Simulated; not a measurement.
# Pt4As8, r2SCAN: a self-consistent calculation at fixed positions

Program: an electronic-structure code (development build), plane waves with its own PAW datasets. The cell matches entry 5910121 of the Crystallography Open Database, at 1.020 times its volume per atom.

## Input

Lengths are in Å, energies in eV and positions fractional. Keys for the starting density, mixing and convergence are left out.

```yaml
crystal:
  lattice:
    - [5.98885181, 0.0, 0.0]
    - [0.0, 5.98885181, 0.0]
    - [0.0, 0.0, 5.98885181]
  atoms:
    - { symbol: Pt, position: [0.0, 0.0, 0.0] }
    - { symbol: Pt, position: [0.5, 0.0, 0.5] }
    - { symbol: Pt, position: [0.5, 0.5, 0.0] }
    - { symbol: Pt, position: [0.0, 0.5, 0.5] }
    - { symbol: As, position: [0.384, 0.384, 0.384] }
    - { symbol: As, position: [0.116, 0.616, 0.884] }
    - { symbol: As, position: [0.884, 0.116, 0.616] }
    - { symbol: As, position: [0.616, 0.884, 0.116] }
    - { symbol: As, position: [0.616, 0.616, 0.616] }
    - { symbol: As, position: [0.884, 0.384, 0.116] }
    - { symbol: As, position: [0.116, 0.884, 0.384] }
    - { symbol: As, position: [0.384, 0.116, 0.884] }
kpoints:
  mp_grid: { grid: [3, 3, 3], shift: [0.5, 0.5, 0.5] }
magnetization:
  spin_polarized: false
scf:
  occupations: { method: cold, width: 0.0238 }
  lower_state_search: "off"
hamiltonian:
  pseudopotentials: { kind: paw }
  xc: r2scan
basis:
  ecutwfc: 500
```

## Result

- Free energy: -89070.9432 eV per cell, -7422.5786 eV per atom (its zero depends on the PAW datasets)
- Energy extrapolated to zero smearing: -89070.9432 eV per cell
- Valence electrons: 192
- k-points at the start of the run: 4
- Spin: not polarised

Electrons near each atom are the smooth valence density's integral over a sphere (radii in Å: Pt 1.40, As 1.40). The spheres may overlap, only waves up to 11 Å⁻¹ are summed, and the values aren't ionic charges.

| Atom | Electrons |
|---|---|
| Pt 1 | 17.28 |
| Pt 2 | 17.28 |
| Pt 3 | 17.28 |
| Pt 4 | 17.28 |
| As 5 | 14.29 |
| As 6 | 14.29 |
| As 7 | 14.29 |
| As 8 | 14.29 |
| As 9 | 14.29 |
| As 10 | 14.29 |
| As 11 | 14.29 |
| As 12 | 14.29 |

Long-wave Fourier components of the smooth valence density, as its integral over the cell times exp(-iG·r), in electrons:

| h k l | d, Å | Re | Im |
|---|---|---|---|
| 1 1 1 | 3.458 | 12.5 | 0.00 |
| 1 1 -1 | 3.458 | 12.5 | 0.00 |
| 1 -1 1 | 3.458 | 12.5 | 0.00 |
| 1 -1 -1 | 3.458 | 12.5 | 0.00 |
| 0 0 2 | 2.994 | 52.5 | 0.00 |
| 0 2 0 | 2.994 | 52.5 | 0.00 |
| 2 0 0 | 2.994 | 52.5 | 0.00 |
| 0 2 1 | 2.678 | 49.0 | 0.00 |
| 0 2 -1 | 2.678 | -49.0 | 0.00 |
| 1 0 2 | 2.678 | 49.0 | 0.00 |
| 1 0 -2 | 2.678 | -49.0 | 0.00 |
| 2 1 0 | 2.678 | 49.0 | 0.00 |
| 2 -1 0 | 2.678 | -49.0 | 0.00 |
| 1 1 2 | 2.445 | -34.0 | 0.00 |

This state isn't known to be the ground state.
